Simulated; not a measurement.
# Pt11HPr4P4, PBEsol: a self-consistent calculation at fixed positions

Program: an electronic-structure code (development build), plane waves with its own PAW datasets. The cell is a crystal's, with a point defect. It was generated, and needn't be a real material.

## Input

Lengths are in Å, energies in eV and positions fractional. Keys for the starting density, mixing and convergence are left out.

```yaml
crystal:
  lattice:
    - [5.647194, -0.043384, -0.057447]
    - [-0.097594, 5.654556, 5.22365]
    - [-0.010827, -5.883582, 5.46635]
  atoms:
    - { symbol: Pt, position: [0.019933, 0.840106, 0.355662] }
    - { symbol: Pt, position: [0.02342, 0.303536, 0.821988] }
    - { symbol: Pt, position: [0.507643, 0.427723, 0.412186] }
    - { symbol: Pt, position: [0.487859, 0.941457, 0.882325] }
    - { symbol: H, position: [0.254664, 0.420486, 0.144516] }
    - { symbol: Pt, position: [0.2728, 0.865396, 0.622665] }
    - { symbol: Pt, position: [0.233999, 0.106788, 0.37314] }
    - { symbol: Pt, position: [0.2376, 0.63212, 0.865469] }
    - { symbol: Pt, position: [0.816399, 0.112998, 0.350076] }
    - { symbol: Pt, position: [0.78305, 0.615297, 0.920097] }
    - { symbol: Pt, position: [0.706918, 0.346495, 0.125519] }
    - { symbol: Pt, position: [0.758632, 0.869388, 0.616588] }
    - { symbol: Pr, position: [0.978579, 0.971808, 0.016339] }
    - { symbol: Pr, position: [0.013548, 0.51896, 0.483962] }
    - { symbol: Pr, position: [0.5083, 0.750467, 0.248347] }
    - { symbol: Pr, position: [0.481042, 0.239886, 0.775464] }
    - { symbol: P, position: [0.012236, 0.584079, 0.126518] }
    - { symbol: P, position: [0.9752, 0.127269, 0.580059] }
    - { symbol: P, position: [0.56063, 0.128359, 0.168492] }
    - { symbol: P, position: [0.507969, 0.60443, 0.631931] }
kpoints:
  mp_grid: { grid: [3, 3, 3], shift: [0.5, 0.5, 0.5] }
magnetization:
  spin_polarized: false
scf:
  occupations: { method: fermi_dirac, width: 0.1224 }
  lower_state_search: "off"
hamiltonian:
  pseudopotentials: { kind: paw }
  xc: pbesol
total_charge: 1
basis:
  ecutwfc: 420
```

## Result

- Free energy: -166589.1778 eV per cell, -8329.4589 eV per atom (its zero depends on the PAW datasets)
- Energy extrapolated to zero smearing: -166588.0045 eV per cell
- Valence electrons: 270
- k-points at the start of the run: 14
- Spin: not polarised

Electrons near each atom are the smooth valence density's integral over a sphere (radii in Å: Pt 1.40, H 0.66, Pr 1.40, P 1.39). The spheres may overlap, only waves up to 11 Å⁻¹ are summed, and the values aren't ionic charges.

| Atom | Electrons |
|---|---|
| Pt 1 | 17.61 |
| Pt 2 | 17.10 |
| Pt 3 | 17.26 |
| Pt 4 | 17.29 |
| H 5 | 0.49 |
| Pt 6 | 17.24 |
| Pt 7 | 17.52 |
| Pt 8 | 17.08 |
| Pt 9 | 18.00 |
| Pt 10 | 17.19 |
| Pt 11 | 17.57 |
| Pt 12 | 17.18 |
| Pr 13 | 10.45 |
| Pr 14 | 10.47 |
| Pr 15 | 10.40 |
| Pr 16 | 10.58 |
| P 17 | 5.14 |
| P 18 | 5.93 |
| P 19 | 6.51 |
| P 20 | 5.22 |

Long-wave Fourier components of the smooth valence density, as its integral over the cell times exp(-iG·r), in electrons:

| h k l | d, Å | Re | Im |
|---|---|---|---|
| 0 0 1 | 8.008 | -12.3 | 5.64 |
| 0 1 0 | 7.674 | 17.5 | 11.5 |
| 0 1 -1 | 5.765 | -2.00 | 3.45 |
| 1 0 0 | 5.646 | 6.59 | 9.64 |
| 0 1 1 | 5.340 | -39.2 | -6.18 |
| 1 0 -1 | 4.624 | -22.7 | 18.7 |
| 1 0 1 | 4.604 | 12.2 | 9.98 |
| 1 -1 0 | 4.604 | -6.25 | -9.81 |
| 1 1 0 | 4.493 | 17.3 | -5.48 |
| 1 -1 1 | 4.066 | -46.1 | -16.3 |
| 0 0 2 | 4.004 | -1.74 | 50.7 |
| 1 1 -1 | 4.002 | -21.2 | 22.8 |
| 1 -1 -1 | 3.921 | -4.73 | 20.7 |
| 1 1 1 | 3.840 | -6.78 | -45.5 |

This state isn't known to be the ground state.
